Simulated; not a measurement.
# S8Mn4, PBE: a self-consistent calculation at fixed positions

Program: an electronic-structure code (development build), plane waves with its own PAW datasets. The cell is a slab in vacuum. It was generated, and needn't be a real material.

## Input

Lengths are in Å, energies in eV and positions fractional. Keys for the starting density, mixing and convergence are left out.

```yaml
crystal:
  lattice:
    - [8.548039, 0.0, 0.0]
    - [-4.277189, -7.483449, 0.0]
    - [0.0, 0.0, 12.065228]
  atoms:
    - { symbol: S, position: [0.30603, 0.499063, 0.085365] }
    - { symbol: S, position: [0.596073, 0.391614, 0.266112] }
    - { symbol: S, position: [0.508374, 0.995059, 0.088353] }
    - { symbol: S, position: [0.005046, 0.700389, 0.084329] }
    - { symbol: S, position: [0.565456, 0.633078, 0.02915] }
    - { symbol: S, position: [0.93414, 0.061599, 0.144526] }
    - { symbol: S, position: [0.37338, 0.131344, 0.030315] }
    - { symbol: S, position: [0.86625, 0.4301, 0.022932] }
    - { symbol: Mn, position: [0.764915, 0.233039, 0.195831] }
    - { symbol: Mn, position: [0.267506, 0.725009, 0.205547] }
    - { symbol: Mn, position: [0.760725, 0.716215, 0.207335] }
    - { symbol: Mn, position: [0.262051, 0.231625, 0.200955] }
kpoints:
  mp_grid: { grid: [3, 3, 1], shift: [0.0, 0.5, 0.0] }
magnetization:
  spin_polarized: false
scf:
  occupations: { method: fermi_dirac }
  lower_state_search: "off"
hamiltonian:
  pseudopotentials: { kind: paw }
  xc: pbe
basis:
  ecutwfc: 420
```

## Result

- Free energy: -22800.1224 eV per cell, -1900.0102 eV per atom (its zero depends on the PAW datasets)
- Energy extrapolated to zero smearing: -22799.5272 eV per cell
- Valence electrons: 108
- k-points at the start of the run: 5
- Spin: not polarised

Electrons near each atom are the smooth valence density's integral over a sphere (radii in Å: S 1.32, Mn 1.40). The spheres may overlap, only waves up to 11 Å⁻¹ are summed, and the values aren't ionic charges.

| Atom | Electrons |
|---|---|
| S 1 | 5.30 |
| S 2 | 5.13 |
| S 3 | 5.21 |
| S 4 | 5.17 |
| S 5 | 5.25 |
| S 6 | 5.09 |
| S 7 | 5.16 |
| S 8 | 5.14 |
| Mn 9 | 13.96 |
| Mn 10 | 13.89 |
| Mn 11 | 13.90 |
| Mn 12 | 13.95 |

Long-wave Fourier components of the smooth valence density, as its integral over the cell times exp(-iG·r), in electrons:

| h k l | d, Å | Re | Im |
|---|---|---|---|
| 0 0 1 | 12.065 | 51.8 | -77.3 |
| 0 1 0 | 7.483 | -7.60 | -2.90 |
| 1 -1 0 | 7.424 | 0.33 | -6.15 |
| 1 0 0 | 7.421 | -6.68 | 2.76 |
| 0 1 1 | 6.359 | -5.39 | 3.47 |
| 0 1 -1 | 6.359 | -0.31 | -3.55 |
| 1 -1 1 | 6.323 | -5.28 | -3.65 |
| 1 -1 -1 | 6.323 | 0.19 | 0.49 |
| 1 0 1 | 6.321 | -0.36 | 2.25 |
| 1 0 -1 | 6.321 | -5.14 | -3.48 |
| 0 0 2 | 6.033 | -29.5 | -52.1 |
| 0 1 2 | 4.697 | -0.49 | 0.50 |
| 0 1 -2 | 4.697 | -0.29 | 3.98 |
| 1 -1 2 | 4.682 | -1.42 | 1.35 |

This state isn't known to be the ground state.
